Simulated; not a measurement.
# H8Br4N4, a composed functional: a self-consistent calculation at fixed positions

Program: an electronic-structure code (development build), plane waves with its own PAW datasets. The cell is a known structure type with other elements put in, at an estimated volume, with no exact symmetry. It was generated, and needn't be a real material.

## Input

Lengths are in Å, energies in eV and positions fractional. Keys for the starting density, mixing and convergence are left out.

```yaml
crystal:
  lattice:
    - [5.39975575, 0.01127273, 0.02524411]
    - [-2.690116, 4.69727143, -0.03822548]
    - [0.04274412, -0.05005981, 9.30965996]
  atoms:
    - { symbol: H, position: [0.312141, 0.673278, 0.254589] }
    - { symbol: H, position: [0.65839, 0.310038, 0.735002] }
    - { symbol: H, position: [0.452554, 0.961781, 0.987766] }
    - { symbol: H, position: [0.504047, 0.491802, 0.501346] }
    - { symbol: H, position: [0.987139, 0.496867, 0.004881] }
    - { symbol: H, position: [0.548152, 0.032044, 0.503697] }
    - { symbol: H, position: [0.50792, 0.520298, 0.007336] }
    - { symbol: H, position: [0.989871, 0.507172, 0.495149] }
    - { symbol: Br, position: [0.991366, 0.968673, 0.019326] }
    - { symbol: Br, position: [0.969611, 0.970929, 0.489062] }
    - { symbol: "N", position: [0.348957, 0.634986, 0.0634] }
    - { symbol: "N", position: [0.618409, 0.30768, 0.564555] }
    - { symbol: "N", position: [0.337839, 0.66801, 0.429118] }
    - { symbol: "N", position: [0.642725, 0.29474, 0.924927] }
    - { symbol: Br, position: [0.359681, 0.68894, 0.742105] }
    - { symbol: Br, position: [0.66733, 0.335781, 0.248518] }
kpoints:
  mp_grid: { grid: [4, 4, 2], shift: [0.0, 0.0, 0.0] }
magnetization:
  spin_polarized: false
scf:
  occupations: { method: fermi_dirac }
  lower_state_search: "off"
hamiltonian:
  pseudopotentials: { kind: paw }
  xc: { exchange: { b88: 0.7, slater: 0.3 }, correlation: lda }
basis:
  ecutwfc: 420
```

## Result

- Free energy: -12821.8630 eV per cell, -801.3664 eV per atom (its zero depends on the PAW datasets)
- Energy extrapolated to zero smearing: -12821.6117 eV per cell
- Valence electrons: 56
- k-points at the start of the run: 20
- Spin: not polarised

Electrons near each atom are the smooth valence density's integral over a sphere (radii in Å: H 0.66, Br 1.40, N 1.02). The spheres may overlap, only waves up to 11 Å⁻¹ are summed, and the values aren't ionic charges.

| Atom | Electrons |
|---|---|
| H 1 | 0.44 |
| H 2 | 0.45 |
| H 3 | 0.44 |
| H 4 | 0.47 |
| H 5 | 0.42 |
| H 6 | 0.50 |
| H 7 | 0.54 |
| H 8 | 0.42 |
| Br 9 | 5.79 |
| Br 10 | 5.79 |
| N 11 | 4.34 |
| N 12 | 4.39 |
| N 13 | 4.27 |
| N 14 | 4.24 |
| Br 15 | 5.80 |
| Br 16 | 5.80 |

Long-wave Fourier components of the smooth valence density, as its integral over the cell times exp(-iG·r), in electrons:

| h k l | d, Å | Re | Im |
|---|---|---|---|
| 0 0 1 | 9.309 | -0.45 | -1.07 |
| 0 1 0 | 4.703 | -4.38 | 1.07 |
| 1 0 0 | 4.691 | -8.28 | 0.87 |
| 1 -1 0 | 4.674 | -4.35 | -0.29 |
| 0 0 2 | 4.654 | 13.4 | -0.56 |
| 0 1 -1 | 4.216 | 0.29 | -0.90 |
| 1 -1 1 | 4.200 | -0.37 | -1.07 |
| 1 0 1 | 4.194 | 1.27 | -2.56 |
| 1 0 -1 | 4.185 | -0.38 | 1.65 |
| 0 1 1 | 4.179 | -0.79 | 0.70 |
| 1 -1 -1 | 4.155 | 0.92 | 1.39 |
| 0 1 -2 | 3.326 | 4.46 | 0.18 |
| 1 -1 2 | 3.321 | 5.47 | -1.74 |
| 1 0 2 | 3.309 | 3.63 | 0.13 |

This state isn't known to be the ground state.
